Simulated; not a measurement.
# Au2Y, a composed functional: a self-consistent calculation at fixed positions

Program: an electronic-structure code (development build), plane waves with its own PAW datasets. The cell is a crystal's, with a point defect. It was generated, and needn't be a real material.

## Input

Lengths are in Å, energies in eV and positions fractional. Keys for the starting density, mixing and convergence are left out.

```yaml
crystal:
  lattice:
    - [-0.049593, 3.545349, 3.480162]
    - [3.297219, 0.098164, 3.332405]
    - [3.436436, 3.536809, -0.041053]
  atoms:
    - { symbol: Au, position: [0.207028, 0.283284, 0.306448] }
    - { symbol: Au, position: [0.819062, 0.711183, 0.788328] }
    - { symbol: "Y", position: [0.016109, 0.95272, 0.069226] }
kpoints:
  mp_grid: { grid: [5, 5, 5], shift: [0.5, 0.5, 0.0] }
magnetization:
  spin_polarized: false
scf:
  occupations: { method: fermi_dirac }
  lower_state_search: "off"
hamiltonian:
  pseudopotentials: { kind: paw }
  xc: { exchange: r2scan, correlation: pbe }
basis:
  ecutwfc: 500
```

## Result

- Free energy: -30183.4752 eV per cell, -10061.1584 eV per atom (its zero depends on the PAW datasets)
- Energy extrapolated to zero smearing: -30183.4516 eV per cell
- Valence electrons: 49
- k-points at the start of the run: 63
- Spin: not polarised

Electrons near each atom are the smooth valence density's integral over a sphere (radii in Å: Au 1.40, Y 1.40). The spheres may overlap, only waves up to 11 Å⁻¹ are summed, and the values aren't ionic charges.

| Atom | Electrons |
|---|---|
| Au 1 | 17.90 |
| Au 2 | 17.87 |
| Y 3 | 8.88 |

Long-wave Fourier components of the smooth valence density, as its integral over the cell times exp(-iG·r), in electrons:

| h k l | d, Å | Re | Im |
|---|---|---|---|
| 1 0 0 | 4.046 | 16.7 | -1.50 |
| 0 0 1 | 4.034 | 4.62 | -2.38 |
| 1 1 1 | 3.965 | 4.67 | -0.90 |
| 0 1 0 | 3.818 | -0.14 | 1.79 |
| 1 0 1 | 3.490 | -18.3 | 6.24 |
| 1 1 0 | 3.422 | -20.0 | 2.89 |
| 0 1 1 | 3.387 | -18.0 | 6.09 |
| 2 1 1 | 2.483 | 19.8 | -8.97 |
| 1 0 -1 | 2.477 | 21.2 | 5.14 |
| 1 1 2 | 2.464 | 18.3 | -14.3 |
| 0 1 -1 | 2.405 | 20.3 | 8.22 |
| 1 -1 0 | 2.398 | 19.0 | -3.04 |
| 1 2 1 | 2.342 | 20.4 | -5.80 |
| 2 1 2 | 2.118 | 6.33 | -5.98 |

This state isn't known to be the ground state.
